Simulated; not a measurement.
# Li2B2O4PbSe, r2SCAN: a self-consistent calculation at fixed positions

Program: an electronic-structure code (development build), plane waves with its own PAW datasets. The cell is a stack of two films. It was generated, and needn't be a real material.

## Input

Lengths are in Å, energies in eV and positions fractional. Keys for the starting density, mixing and convergence are left out.

```yaml
crystal:
  lattice:
    - [4.440475, 0.066152, 0.063763]
    - [2.060279, -3.585382, 0.007264]
    - [0.11257, 0.047944, 8.111289]
  atoms:
    - { symbol: Li, position: [0.146107, 0.641719, 0.218207] }
    - { symbol: Li, position: [0.49356, 0.011237, 0.118714] }
    - { symbol: B, position: [0.440685, 0.00942, 0.460902] }
    - { symbol: B, position: [0.762222, 0.354633, 0.346624] }
    - { symbol: O, position: [0.811837, 0.486086, 0.151994] }
    - { symbol: O, position: [0.463392, 0.265114, 0.319817] }
    - { symbol: O, position: [0.111529, 0.046933, 0.394121] }
    - { symbol: O, position: [0.09678, 0.961285, 0.001292] }
    - { symbol: Pb, position: [0.540947, 0.296799, 0.820913] }
    - { symbol: Se, position: [0.856511, 0.598831, 0.578583] }
kpoints:
  mp_grid: { grid: [5, 5, 3], shift: [0.0, 0.5, 0.0] }
magnetization:
  spin_polarized: false
scf:
  occupations: { method: fermi_dirac }
  lower_state_search: "off"
hamiltonian:
  pseudopotentials: { kind: paw }
  xc: r2scan
basis:
  ecutwfc: 500
```

## Result

- Free energy: -20396.3566 eV per cell, -2039.6357 eV per atom (its zero depends on the PAW datasets)
- Energy extrapolated to zero smearing: -20396.3229 eV per cell
- Valence electrons: 66
- k-points at the start of the run: 38
- Spin: not polarised

Electrons near each atom are the smooth valence density's integral over a sphere (radii in Å: Li 1.40, B 1.15, O 0.95, Pb 1.40, Se 1.40). The spheres may overlap, only waves up to 11 Å⁻¹ are summed, and the values aren't ionic charges.

| Atom | Electrons |
|---|---|
| Li 1 | 3.84 |
| Li 2 | 3.32 |
| B 3 | 3.27 |
| B 4 | 3.48 |
| O 5 | 5.60 |
| O 6 | 5.86 |
| O 7 | 5.90 |
| O 8 | 5.43 |
| Pb 9 | 11.80 |
| Se 10 | 15.14 |

Long-wave Fourier components of the smooth valence density, as its integral over the cell times exp(-iG·r), in electrons:

| h k l | d, Å | Re | Im |
|---|---|---|---|
| 0 0 1 | 8.108 | -6.97 | -2.48 |
| 0 0 2 | 4.054 | 1.56 | 0.10 |
| 1 0 0 | 3.882 | 1.74 | 8.78 |
| 1 1 0 | 3.683 | -3.70 | -1.10 |
| 0 1 0 | 3.615 | -6.92 | -6.54 |
| 1 0 1 | 3.543 | -12.0 | -8.59 |
| 1 0 -1 | 3.460 | 0.46 | -2.08 |
| 1 1 1 | 3.375 | 7.20 | 3.11 |
| 1 1 -1 | 3.332 | 18.5 | 4.74 |
| 0 1 -1 | 3.317 | 7.12 | 0.36 |
| 0 1 1 | 3.288 | 5.08 | -9.10 |
| 1 0 2 | 2.847 | 23.9 | -11.1 |
| 1 0 -2 | 2.762 | 0.84 | 11.2 |
| 1 1 2 | 2.750 | -13.0 | 5.25 |

This state isn't known to be the ground state.
